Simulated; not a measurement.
# Au2Si2Eu, a composed functional: a self-consistent calculation at fixed positions

Program: an electronic-structure code (development build), plane waves with its own PAW datasets. The cell is a slab in vacuum. It was generated, and needn't be a real material.

## Input

Lengths are in Å, energies in eV and positions fractional. Keys for the starting density, mixing and convergence are left out.

```yaml
crystal:
  lattice:
    - [4.334544, 0.0, 0.0]
    - [2.080263, 5.579239, 0.0]
    - [0.0, 0.0, 20.37010579]
  atoms:
    - { symbol: Au, position: [0.280251, 0.5072, 0.41727815] }
    - { symbol: Au, position: [0.65544, 0.643532, 0.52114847] }
    - { symbol: Si, position: [0.287488, 0.406423, 0.53700474] }
    - { symbol: Si, position: [0.466212, 0.013917, 0.58272185] }
    - { symbol: Eu, position: [0.911322, 0.099902, 0.46380585] }
kpoints:
  mp_grid: { grid: [5, 3, 1], shift: [0.5, 0.5, 0.0] }
magnetization:
  spin_polarized: false
scf:
  occupations: { method: fermi_dirac }
  lower_state_search: "off"
hamiltonian:
  pseudopotentials: { kind: paw }
  xc: { exchange: { rpbe: 0.89, rpw86: 0.11 }, correlation: lda }
efield:
  axis: 3
  dipole_correction: true
basis:
  ecutwfc: 420
```

## Result

- Free energy: -36685.4584 eV per cell, -7337.0917 eV per atom (its zero depends on the PAW datasets)
- Energy extrapolated to zero smearing: -36685.2468 eV per cell
- Valence electrons: 63
- k-points at the start of the run: 8
- Spin: not polarised

Electrons near each atom are the smooth valence density's integral over a sphere (radii in Å: Au 1.40, Si 1.40, Eu 1.40). The spheres may overlap, only waves up to 11 Å⁻¹ are summed, and the values aren't ionic charges.

| Atom | Electrons |
|---|---|
| Au 1 | 17.83 |
| Au 2 | 17.96 |
| Si 3 | 3.39 |
| Si 4 | 3.15 |
| Eu 5 | 14.72 |

Long-wave Fourier components of the smooth valence density, as its integral over the cell times exp(-iG·r), in electrons:

| h k l | d, Å | Re | Im |
|---|---|---|---|
| 0 0 1 | 20.370 | -58.3 | -7.73 |
| 0 0 2 | 10.185 | 46.0 | 13.1 |
| 0 0 3 | 6.790 | -29.9 | -14.6 |
| 0 1 0 | 5.579 | -15.0 | 3.59 |
| 0 1 1 | 5.381 | 10.5 | 1.51 |
| 0 1 -1 | 5.381 | 15.8 | -8.84 |
| 0 0 4 | 5.093 | 14.7 | 12.1 |
| 0 1 2 | 4.893 | -3.14 | -3.80 |
| 0 1 -2 | 4.893 | -13.5 | 11.6 |
| 0 1 3 | 4.311 | -5.36 | 1.97 |
| 0 1 -3 | 4.311 | 9.54 | -10.2 |
| 0 0 5 | 4.074 | -3.37 | -6.62 |
| 1 0 0 | 4.061 | -3.17 | 1.75 |
| 1 1 0 | 4.019 | 8.16 | 1.03 |

This state isn't known to be the ground state.
